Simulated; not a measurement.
# Pd2YSi2, a composed functional: a self-consistent calculation at fixed positions

Program: an electronic-structure code (development build), plane waves with its own PAW datasets. The cell is a known structure type with other elements put in, at an estimated volume. It was generated, and needn't be a real material.

## Input

Lengths are in Å, energies in eV and positions fractional. Keys for the starting density, mixing and convergence are left out.

```yaml
crystal:
  lattice:
    - [0.0, 4.169642, 0.0]
    - [4.169642, 0.0, 0.0]
    - [2.084821, 2.084821, -4.995907]
  atoms:
    - { symbol: Pd, position: [0.75, 0.25, 0.5] }
    - { symbol: Pd, position: [0.25, 0.75, 0.5] }
    - { symbol: "Y", position: [0.0, 0.0, 0.0] }
    - { symbol: Si, position: [0.39, 0.39, 0.22] }
    - { symbol: Si, position: [0.61, 0.61, 0.78] }
kpoints:
  mp_grid: { grid: [5, 5, 4], shift: [0.5, 0.5, 0.5] }
magnetization:
  spin_polarized: false
scf:
  occupations: { method: methfessel_paxton, width: 0.2179 }
  lower_state_search: "off"
hamiltonian:
  pseudopotentials: { kind: paw }
  xc: { exchange: r2scan, correlation: pbesol }
basis:
  ecutwfc: 500
```

## Result

- Free energy: -19141.6848 eV per cell, -3828.3370 eV per atom (its zero depends on the PAW datasets)
- Energy extrapolated to zero smearing: -19141.6818 eV per cell
- Valence electrons: 55
- k-points at the start of the run: 30
- Spin: not polarised

Electrons near each atom are the smooth valence density's integral over a sphere (radii in Å: Pd 1.40, Y 1.40, Si 1.40). The spheres may overlap, only waves up to 11 Å⁻¹ are summed, and the values aren't ionic charges.

| Atom | Electrons |
|---|---|
| Pd 1 | 17.50 |
| Pd 2 | 17.50 |
| Y 3 | 8.77 |
| Si 4 | 3.73 |
| Si 5 | 3.73 |

Long-wave Fourier components of the smooth valence density, as its integral over the cell times exp(-iG·r), in electrons:

| h k l | d, Å | Re | Im |
|---|---|---|---|
| 0 0 1 | 4.996 | -21.5 | 0.00 |
| 0 1 0 | 3.848 | 3.73 | 0.00 |
| 0 1 1 | 3.848 | 3.73 | 0.00 |
| 1 0 0 | 3.848 | 3.73 | 0.00 |
| 1 0 1 | 3.848 | 3.73 | 0.00 |
| 1 1 1 | 2.948 | -15.9 | 0.00 |
| 1 -1 0 | 2.948 | -15.9 | 0.00 |
| 0 1 2 | 2.602 | 4.89 | 0.00 |
| 0 1 -1 | 2.602 | 4.89 | 0.00 |
| 1 0 2 | 2.602 | 4.89 | 0.00 |
| 1 0 -1 | 2.602 | 4.89 | 0.00 |
| 1 1 0 | 2.539 | 24.5 | 0.00 |
| 1 1 2 | 2.539 | 24.5 | 0.00 |
| 1 -1 1 | 2.539 | 24.5 | 0.00 |

This state isn't known to be the ground state.
